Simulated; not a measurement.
# Sb4Ag2Ce2, PBE: a self-consistent calculation at fixed positions

Program: an electronic-structure code (development build), plane waves with its own PAW datasets. The cell is strained, with displaced atoms. It was generated, and needn't be a real material.

## Input

Lengths are in Å, energies in eV and positions fractional. Keys for the starting density, mixing and convergence are left out.

```yaml
crystal:
  lattice:
    - [4.348351, -0.002254, -0.019016]
    - [-0.002254, 4.323162, 0.008313]
    - [-0.04672, 0.020424, 10.723651]
  atoms:
    - { symbol: Sb, position: [0.750083, 0.239496, 0.014827], spin: 0.0 }
    - { symbol: Sb, position: [0.28707, 0.830166, 0.995659], spin: 0.0 }
    - { symbol: Ag, position: [0.711969, 0.262302, 0.506556], spin: 0.0 }
    - { symbol: Ag, position: [0.244789, 0.763797, 0.505333], spin: 0.0 }
    - { symbol: Sb, position: [0.25888, 0.262986, 0.679189], spin: 0.0 }
    - { symbol: Sb, position: [0.785079, 0.759762, 0.315583], spin: 0.0 }
    - { symbol: Ce, position: [0.266971, 0.250846, 0.22196], spin: 1.0 }
    - { symbol: Ce, position: [0.752553, 0.72581, 0.75454], spin: 1.0 }
kpoints:
  mp_grid: { grid: [4, 4, 2], shift: [0.5, 0.5, 0.0] }
magnetization:
  spin_polarized: true
scf:
  occupations: { method: methfessel_paxton, width: 0.0211 }
hamiltonian:
  pseudopotentials: { kind: paw }
  xc: pbe
basis:
  ecutwfc: 420
```

## Result

- Free energy: -54274.6284 eV per cell, -6784.3286 eV per atom (its zero depends on the PAW datasets)
- Energy extrapolated to zero smearing: -54274.6284 eV per cell
- Valence electrons: 122
- k-points at the start of the run: 16
- Spin: collinear
- Total spin moment of the cell: about -0.2 μB

Electrons near each atom are the smooth valence density's integral over a sphere (radii in Å: Sb 1.40, Ag 1.40, Ce 1.40). The spheres may overlap, only waves up to 11 Å⁻¹ are summed, and the values aren't ionic charges. The spin moments are the program's own, from other spheres that don't overlap.

| Atom | Electrons | Spin moment, μB |
|---|---|---|
| Sb 1 | 13.23 | 0.00 |
| Sb 2 | 13.22 | 0.00 |
| Ag 3 | 18.08 | 0.00 |
| Ag 4 | 18.08 | 0.00 |
| Sb 5 | 13.28 | 0.01 |
| Sb 6 | 13.19 | -0.01 |
| Ce 7 | 9.39 | 0.62 |
| Ce 8 | 9.34 | -0.83 |

Long-wave Fourier components of the smooth valence density, as its integral over the cell times exp(-iG·r), in electrons:

| h k l | d, Å | Re | Im |
|---|---|---|---|
| 0 0 1 | 10.723 | -17.8 | 0.39 |
| 0 0 2 | 5.362 | 24.6 | -7.13 |
| 1 0 0 | 4.348 | -4.59 | -0.36 |
| 0 1 0 | 4.323 | 4.96 | -1.48 |
| 1 0 -1 | 4.042 | -7.72 | 2.21 |
| 1 0 1 | 4.017 | 7.17 | -2.05 |
| 0 1 1 | 4.015 | 11.2 | -4.36 |
| 0 1 -1 | 4.004 | 0.53 | 0.38 |
| 0 0 3 | 3.574 | 7.66 | 1.36 |
| 1 0 -2 | 3.392 | 8.67 | -3.31 |
| 0 1 2 | 3.372 | -13.0 | -0.64 |
| 1 0 2 | 3.363 | -19.9 | 1.31 |
| 0 1 -2 | 3.359 | 25.7 | -2.93 |
| 1 -1 0 | 3.067 | -15.5 | -9.84 |

This state isn't known to be the ground state. An open f shell has many self-consistent states, and a run often ends in a higher one.
